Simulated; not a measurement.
# YLaO3, a composed functional: a self-consistent calculation at fixed positions

Program: an electronic-structure code (development build), plane waves with its own PAW datasets. The cell is a known structure type with other elements put in, then strained and with its atoms displaced. It was generated, and needn't be a real material.

## Input

Lengths are in Å, energies in eV and positions fractional. Keys for the starting density, mixing and convergence are left out.

```yaml
crystal:
  lattice:
    - [4.33827, -0.085961, -0.064186]
    - [-0.085961, 4.278301, -0.044914]
    - [-0.064186, -0.044914, 4.509483]
  atoms:
    - { symbol: "Y", position: [0.004728, 0.981556, 0.98529] }
    - { symbol: La, position: [0.529068, 0.500404, 0.514336] }
    - { symbol: O, position: [0.502697, 0.042958, 0.988241] }
    - { symbol: O, position: [0.027067, 0.497794, 0.985611] }
    - { symbol: O, position: [0.974588, 0.025112, 0.550215] }
kpoints:
  mp_grid: { grid: [4, 4, 4], shift: [0.0, 0.0, 0.5] }
magnetization:
  spin_polarized: false
scf:
  occupations: { method: fermi_dirac }
  lower_state_search: "off"
hamiltonian:
  pseudopotentials: { kind: paw }
  xc: { exchange: slater, correlation: pbe }
basis:
  ecutwfc: 420
```

## Result

- Free energy: -11361.6340 eV per cell, -2272.3268 eV per atom (its zero depends on the PAW datasets)
- Energy extrapolated to zero smearing: -11361.6339 eV per cell
- Valence electrons: 40
- k-points at the start of the run: 32
- Spin: not polarised

Electrons near each atom are the smooth valence density's integral over a sphere (radii in Å: Y 1.40, La 1.40, O 0.95). The spheres may overlap, only waves up to 11 Å⁻¹ are summed, and the values aren't ionic charges.

| Atom | Electrons |
|---|---|
| Y 1 | 9.60 |
| La 2 | 7.90 |
| O 3 | 5.55 |
| O 4 | 5.58 |
| O 5 | 5.58 |

Long-wave Fourier components of the smooth valence density, as the integral over the cell of the density times exp(-iG·r), in electrons:

| h k l | d, Å | Re | Im |
|---|---|---|---|
| 0 0 1 | 4.507 | 6.80 | 3.88 |
| 1 0 0 | 4.334 | 6.46 | 0.98 |
| 0 1 0 | 4.275 | 6.17 | -1.50 |
| 1 0 -1 | 3.171 | 5.63 | -4.03 |
| 0 1 -1 | 3.135 | 4.96 | -1.41 |
| 1 -1 0 | 3.107 | 4.96 | -0.44 |
| 1 0 1 | 3.079 | 4.91 | -0.72 |
| 0 1 1 | 3.069 | 5.29 | 1.47 |
| 1 1 0 | 2.984 | 4.88 | 1.75 |
| 1 -1 -1 | 2.565 | -9.62 | -2.76 |
| 1 -1 1 | 2.551 | -10.1 | -0.37 |
| 1 1 -1 | 2.530 | -9.72 | 1.37 |
| 1 1 1 | 2.449 | -9.58 | 3.66 |
| 0 0 2 | 2.254 | 15.3 | -0.67 |

This state isn't known to be the ground state.
